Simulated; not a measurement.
# Sr2F2Cl2, r2SCAN: a self-consistent calculation at fixed positions

Program: an electronic-structure code (development build), plane waves with its own PAW datasets. The cell is strained, with displaced atoms. It was generated, and needn't be a real material.

## Input

Lengths are in Å, energies in eV and positions fractional. Keys for the starting density, mixing and convergence are left out.

```yaml
crystal:
  lattice:
    - [4.22514, 0.012243, 0.002179]
    - [0.012243, 4.224054, -0.006571]
    - [0.003674, -0.011081, 7.165302]
  atoms:
    - { symbol: Sr, position: [0.245327, 0.265084, 0.16631] }
    - { symbol: Sr, position: [0.77788, 0.762923, 0.799672] }
    - { symbol: F, position: [0.745176, 0.305712, 0.021694] }
    - { symbol: F, position: [0.282456, 0.735598, 0.997951] }
    - { symbol: Cl, position: [0.278457, 0.262978, 0.661468] }
    - { symbol: Cl, position: [0.695797, 0.7084, 0.360911] }
kpoints:
  mp_grid: { grid: [4, 4, 3], shift: [0.5, 0.0, 0.0] }
magnetization:
  spin_polarized: false
scf:
  occupations: { method: fermi_dirac }
  lower_state_search: "off"
hamiltonian:
  pseudopotentials: { kind: paw }
  xc: r2scan
basis:
  ecutwfc: 500
```

## Result

- Free energy: -10912.0762 eV per cell, -1818.6794 eV per atom (its zero depends on the PAW datasets)
- Energy extrapolated to zero smearing: -10912.0762 eV per cell
- Valence electrons: 48
- k-points at the start of the run: 24
- Spin: not polarised

Electrons near each atom are the smooth valence density's integral over a sphere (radii in Å: Sr 1.40, F 0.96, Cl 1.28). The spheres may overlap, only waves up to 11 Å⁻¹ are summed, and the values aren't ionic charges.

| Atom | Electrons |
|---|---|
| Sr 1 | 8.04 |
| Sr 2 | 7.95 |
| F 3 | 6.77 |
| F 4 | 6.76 |
| Cl 5 | 6.24 |
| Cl 6 | 6.24 |

Long-wave Fourier components of the smooth valence density, as the integral over the cell of the density times exp(-iG·r), in electrons:

| h k l | d, Å | Re | Im |
|---|---|---|---|
| 0 0 1 | 7.165 | 12.8 | 0.35 |
| 1 0 0 | 4.225 | -2.80 | -0.19 |
| 0 1 0 | 4.224 | -4.58 | 0.20 |
| 0 1 -1 | 3.644 | 2.10 | -2.92 |
| 1 0 1 | 3.641 | -1.87 | -0.20 |
| 1 0 -1 | 3.638 | 2.59 | -2.76 |
| 0 1 1 | 3.634 | -5.72 | 0.60 |
| 0 0 2 | 3.583 | 1.82 | -2.65 |
| 1 1 0 | 2.996 | -4.66 | -2.01 |
| 1 -1 0 | 2.979 | 5.68 | -0.38 |
| 1 1 -1 | 2.765 | 13.2 | 0.36 |
| 1 1 1 | 2.763 | 7.10 | -2.53 |
| 1 -1 1 | 2.753 | -9.19 | 0.95 |
| 1 -1 -1 | 2.748 | -11.1 | -1.50 |

This state isn't known to be the ground state.
